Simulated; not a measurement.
# K2Zn2Ge2AuSc, a composed functional: a self-consistent calculation at fixed positions

Program: an electronic-structure code (development build), plane waves with its own PAW datasets. The cell is a stack of two films. It was generated, and needn't be a real material.

## Input

Lengths are in Å, energies in eV and positions fractional. Keys for the starting density, mixing and convergence are left out.

```yaml
crystal:
  lattice:
    - [3.989619, -0.04759, 0.057079]
    - [-1.16397, 3.788883, 0.04765]
    - [0.225817, 0.272393, 15.380227]
  atoms:
    - { symbol: K, position: [0.462036, 0.266842, 0.099153] }
    - { symbol: K, position: [0.45577, 0.268697, 0.482248] }
    - { symbol: Zn, position: [0.805301, 0.944291, 0.680259] }
    - { symbol: Zn, position: [0.130837, 0.601212, 0.292606] }
    - { symbol: Ge, position: [0.787806, 0.929589, 0.289047] }
    - { symbol: Ge, position: [0.123201, 0.601814, 0.677132] }
    - { symbol: Au, position: [0.217566, 0.366105, 0.913591] }
    - { symbol: Sc, position: [0.725249, 0.86579, 0.8242] }
kpoints:
  mp_grid: { grid: [5, 5, 2], shift: [0.0, 0.0, 0.5] }
magnetization:
  spin_polarized: false
scf:
  occupations: { method: fermi_dirac }
  lower_state_search: "off"
hamiltonian:
  pseudopotentials: { kind: paw }
  xc: { exchange: rpw86, correlation: none }
basis:
  ecutwfc: 420
```

## Result

- Free energy: -33485.0069 eV per cell, -4185.6259 eV per atom (its zero depends on the PAW datasets)
- Energy extrapolated to zero smearing: -33484.9271 eV per cell
- Valence electrons: 100
- k-points at the start of the run: 25
- Spin: not polarised

Electrons near each atom are the smooth valence density's integral over a sphere (radii in Å: K 1.40, Zn 1.40, Ge 1.40, Au 1.40, Sc 1.40). The spheres may overlap, only waves up to 11 Å⁻¹ are summed, and the values aren't ionic charges.

| Atom | Electrons |
|---|---|
| K 1 | 7.83 |
| K 2 | 7.81 |
| Zn 3 | 11.77 |
| Zn 4 | 11.43 |
| Ge 5 | 12.99 |
| Ge 6 | 13.08 |
| Au 7 | 17.80 |
| Sc 8 | 9.60 |

Long-wave Fourier components of the smooth valence density, as its integral over the cell times exp(-iG·r), in electrons:

| h k l | d, Å | Re | Im |
|---|---|---|---|
| 0 0 1 | 15.368 | 1.62 | 11.4 |
| 0 0 2 | 7.684 | -23.9 | 10.6 |
| 0 0 3 | 5.123 | 19.6 | 16.8 |
| 0 0 4 | 3.842 | -3.36 | 5.99 |
| 1 0 0 | 3.798 | 10.2 | -4.38 |
| 0 1 0 | 3.773 | -3.27 | 3.37 |
| 1 0 1 | 3.720 | -2.31 | -3.27 |
| 0 1 1 | 3.694 | -8.25 | -14.1 |
| 1 0 -1 | 3.655 | -6.15 | -14.4 |
| 0 1 -1 | 3.635 | -3.12 | -9.96 |
| 1 0 2 | 3.457 | -15.0 | -14.9 |
| 0 1 2 | 3.435 | -7.25 | -31.9 |
| 1 0 -2 | 3.354 | -23.0 | -17.4 |
| 0 1 -2 | 3.341 | -12.7 | -26.1 |

This state isn't known to be the ground state.
